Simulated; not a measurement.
# NbPd3, r2SCAN: a self-consistent calculation at fixed positions

Program: an electronic-structure code (development build), plane waves with its own PAW datasets. The cell matches entry 1522416 of the Crystallography Open Database, at 1.037 times its volume per atom.

## Input

Lengths are in Å, energies in eV and positions fractional. Keys for the starting density, mixing and convergence are left out.

```yaml
crystal:
  lattice:
    - [-1.95844186, 1.95844186, 4.02821634]
    - [1.95844186, -1.95844186, 4.02821634]
    - [1.95844186, 1.95844186, -4.02821634]
  atoms:
    - { symbol: Nb, position: [0.0, 0.0, 0.0] }
    - { symbol: Pd, position: [0.75, 0.25, 0.5] }
    - { symbol: Pd, position: [0.25, 0.75, 0.5] }
    - { symbol: Pd, position: [0.5, 0.5, 0.0] }
kpoints:
  mp_grid: { grid: [5, 5, 6], shift: [0.5, 0.5, 0.0] }
magnetization:
  spin_polarized: false
scf:
  occupations: { method: fermi_dirac, width: 0.0198 }
  lower_state_search: "off"
hamiltonian:
  pseudopotentials: { kind: paw }
  xc: r2scan
basis:
  ecutwfc: 500
```

## Result

- Free energy: -25522.6306 eV per cell, -6380.6576 eV per atom (its zero depends on the PAW datasets)
- Energy extrapolated to zero smearing: -25522.6293 eV per cell
- Valence electrons: 67
- k-points at the start of the run: 48
- Spin: not polarised

Electrons near each atom are the smooth valence density's integral over a sphere (radii in Å: Nb 1.40, Pd 1.40). The spheres may overlap, only waves up to 11 Å⁻¹ are summed, and the values aren't ionic charges.

| Atom | Electrons |
|---|---|
| Nb 1 | 11.20 |
| Pd 2 | 17.50 |
| Pd 3 | 17.50 |
| Pd 4 | 17.52 |

Long-wave Fourier components of the smooth valence density, as its integral over the cell times exp(-iG·r), in electrons:

| h k l | d, Å | Re | Im |
|---|---|---|---|
| 1 1 -1 | 4.028 | -5.30 | 0.00 |
| 0 1 -1 | 3.523 | -5.20 | 0.00 |
| 0 1 0 | 3.523 | -5.20 | 0.00 |
| 1 0 0 | 3.523 | -5.20 | 0.00 |
| 1 0 -1 | 3.523 | -5.20 | 0.00 |
| 0 0 1 | 2.770 | -4.81 | 0.00 |
| 1 -1 0 | 2.770 | -4.81 | 0.00 |
| 0 2 -1 | 2.282 | 31.1 | 0.00 |
| 1 1 0 | 2.282 | 31.1 | 0.00 |
| 1 1 -2 | 2.282 | 31.1 | 0.00 |
| 2 0 -1 | 2.282 | 31.1 | 0.00 |
| 2 1 -1 | 2.215 | -4.14 | 0.00 |
| 1 2 -2 | 2.215 | -4.14 | 0.00 |
| 1 2 -1 | 2.215 | -4.14 | 0.00 |

This state isn't known to be the ground state.
